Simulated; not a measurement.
# Nd4Bi2Zn9, a composed functional: a self-consistent calculation at fixed positions

Program: an electronic-structure code (development build), plane waves with its own PAW datasets. The cell is a crystal's, with a point defect. It was generated, and needn't be a real material.

## Input

Lengths are in Å, energies in eV and positions fractional. Keys for the starting density, mixing and convergence are left out.

```yaml
crystal:
  lattice:
    - [4.528399, 0.000823, -0.000176]
    - [2.262666, -8.428576, -0.01903]
    - [0.00036, -0.020783, -9.208444]
  atoms:
    - { symbol: Nd, position: [0.809856, 0.407081, 0.740559] }
    - { symbol: Nd, position: [0.200888, 0.575565, 0.241117] }
    - { symbol: Nd, position: [0.010224, 0.010722, 0.997161] }
    - { symbol: Nd, position: [0.020962, 0.986077, 0.492977] }
    - { symbol: Bi, position: [0.410692, 0.11368, 0.756597] }
    - { symbol: Bi, position: [0.538343, 0.896818, 0.265655] }
    - { symbol: Zn, position: [0.163888, 0.658011, 0.885452] }
    - { symbol: Zn, position: [0.83947, 0.372644, 0.401702] }
    - { symbol: Zn, position: [0.761693, 0.376808, 0.106034] }
    - { symbol: Zn, position: [0.192733, 0.6119, 0.601768] }
    - { symbol: Zn, position: [0.342594, 0.309609, 0.985002] }
    - { symbol: Zn, position: [0.670844, 0.68687, 0.489229] }
    - { symbol: Zn, position: [0.653575, 0.693385, 0.007068] }
    - { symbol: Zn, position: [0.336163, 0.311263, 0.501353] }
    - { symbol: Zn, position: [0.388876, 0.206904, 0.26465] }
kpoints:
  mp_grid: { grid: [4, 2, 2], shift: [0.5, 0.5, 0.5] }
magnetization:
  spin_polarized: false
scf:
  occupations: { method: gaussian, width: 0.0227 }
hamiltonian:
  pseudopotentials: { kind: paw }
  xc: { exchange: r2scan, correlation: pbesol }
basis:
  ecutwfc: 500
```

## Result

- Free energy: -84243.0616 eV per cell, -5616.2041 eV per atom (its zero depends on the PAW datasets)
- Energy extrapolated to zero smearing: -84243.0477 eV per cell
- Valence electrons: 194
- k-points at the start of the run: 8
- Spin: not polarised

Electrons near each atom are the smooth valence density's integral over a sphere (radii in Å: Nd 1.40, Bi 1.40, Zn 1.40). The spheres may overlap, only waves up to 11 Å⁻¹ are summed, and the values aren't ionic charges.

| Atom | Electrons |
|---|---|
| Nd 1 | 11.47 |
| Nd 2 | 11.51 |
| Nd 3 | 11.47 |
| Nd 4 | 11.46 |
| Bi 5 | 13.05 |
| Bi 6 | 13.10 |
| Zn 7 | 11.24 |
| Zn 8 | 11.33 |
| Zn 9 | 11.30 |
| Zn 10 | 11.32 |
| Zn 11 | 11.34 |
| Zn 12 | 11.29 |
| Zn 13 | 11.20 |
| Zn 14 | 11.46 |
| Zn 15 | 11.33 |

Long-wave Fourier components of the smooth valence density, as its integral over the cell times exp(-iG·r), in electrons:

| h k l | d, Å | Re | Im |
|---|---|---|---|
| 0 0 1 | 9.208 | -2.83 | -11.1 |
| 0 1 0 | 8.429 | -20.3 | -11.8 |
| 0 1 1 | 6.231 | 1.57 | -2.12 |
| 0 1 -1 | 6.204 | 2.33 | 3.23 |
| 0 0 2 | 4.604 | 18.3 | 6.21 |
| 1 0 0 | 4.374 | -8.85 | -11.1 |
| 1 1 0 | 4.373 | -14.1 | 2.62 |
| 0 2 0 | 4.215 | -8.44 | -2.87 |
| 0 1 2 | 4.048 | -6.75 | 16.9 |
| 0 1 -2 | 4.033 | -6.68 | 2.76 |
| 1 0 -1 | 3.952 | -11.2 | -9.35 |
| 1 1 1 | 3.952 | -0.42 | 7.80 |
| 1 0 1 | 3.949 | 6.12 | 12.1 |
| 1 1 -1 | 3.948 | 11.5 | -5.82 |

This state isn't known to be the ground state.
